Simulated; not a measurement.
# Pd6Cm2, PBE +U: a self-consistent calculation at fixed positions

Program: an electronic-structure code (development build), plane waves with its own PAW datasets. The cell is strained, with displaced atoms. It was generated, and needn't be a real material.

## Input

Lengths are in Å, energies in eV and positions fractional. Keys for the starting density, mixing and convergence are left out.

```yaml
crystal:
  lattice:
    - [4.284532, 0.001388, -4.289491]
    - [-0.000822, 4.289031, -0.00221]
    - [4.273621, -0.003032, 4.27858]
  atoms:
    - { symbol: Pd, position: [0.187486, 0.514768, 0.714567], spin: 1.0 }
    - { symbol: Pd, position: [0.740289, 0.481613, 0.291684], spin: 1.0 }
    - { symbol: Pd, position: [0.012241, 0.946852, 0.523834], spin: 1.0 }
    - { symbol: Pd, position: [0.510027, 0.059199, 0.008636], spin: 1.0 }
    - { symbol: Pd, position: [0.226797, 0.515618, 0.259544], spin: 1.0 }
    - { symbol: Pd, position: [0.714804, 0.491881, 0.770218], spin: 1.0 }
    - { symbol: Cm, position: [0.024626, 0.102533, 0.014849], spin: 7.0 }
    - { symbol: Cm, position: [0.523013, 0.949952, 0.528534], spin: 7.0 }
kpoints:
  mp_grid: { grid: [3, 4, 3], shift: [0.5, 0.5, 0.5] }
magnetization:
  spin_polarized: true
scf:
  occupations: { method: fermi_dirac }
hamiltonian:
  pseudopotentials: { kind: paw }
  xc: pbe
  hubbard:
    projectors: all-electron-ortho-atomic
    sites:
      - { species: Cm, l: f, u_eff: 4.73 }
      - { species: Pd, l: d, u_eff: 2.84 }
basis:
  ecutwfc: 420
```

## Result

- Free energy: -74224.8423 eV per cell, -9278.1053 eV per atom (its zero depends on the PAW datasets)
- Energy extrapolated to zero smearing: -74224.7958 eV per cell
- Valence electrons: 144
- k-points at the start of the run: 18
- Spin: collinear
- Total spin moment of the cell: about 14.4 μB

Electrons near each atom are the smooth valence density's integral over a sphere (radii in Å: Pd 1.40, Cm 1.40). The spheres may overlap, only waves up to 11 Å⁻¹ are summed, and the values aren't ionic charges. The spin moments are the program's own, from other spheres that don't overlap.

| Atom | Electrons | Spin moment, μB |
|---|---|---|
| Pd 1 | 17.42 | 0.00 |
| Pd 2 | 17.29 | 0.00 |
| Pd 3 | 17.40 | -0.01 |
| Pd 4 | 17.27 | 0.00 |
| Pd 5 | 17.33 | 0.00 |
| Pd 6 | 17.34 | 0.00 |
| Cm 7 | 15.39 | 6.67 |
| Cm 8 | 15.37 | 6.74 |

Long-wave Fourier components of the smooth valence density, as its integral over the cell times exp(-iG·r), in electrons:

| h k l | d, Å | Re | Im |
|---|---|---|---|
| 1 0 0 | 6.063 | 3.93 | 0.61 |
| 0 0 1 | 6.047 | -6.30 | 2.85 |
| 0 1 0 | 4.289 | -8.37 | -3.88 |
| 1 0 -1 | 4.284 | -3.88 | -0.46 |
| 1 0 1 | 4.279 | -7.06 | 0.61 |
| 1 1 0 | 3.502 | -1.05 | -0.85 |
| 1 -1 0 | 3.501 | -8.32 | -0.81 |
| 0 1 -1 | 3.500 | 6.56 | -21.0 |
| 0 1 1 | 3.497 | 0.93 | -16.7 |
| 1 1 -1 | 3.033 | -5.55 | -3.15 |
| 2 0 0 | 3.031 | -0.21 | -27.2 |
| 1 -1 1 | 3.030 | -1.58 | -0.02 |
| 1 -1 -1 | 3.030 | -4.72 | 0.05 |
| 1 1 1 | 3.029 | -4.97 | -6.57 |

This state isn't known to be the ground state. An open f shell has many self-consistent states, and a run often ends in a higher one.
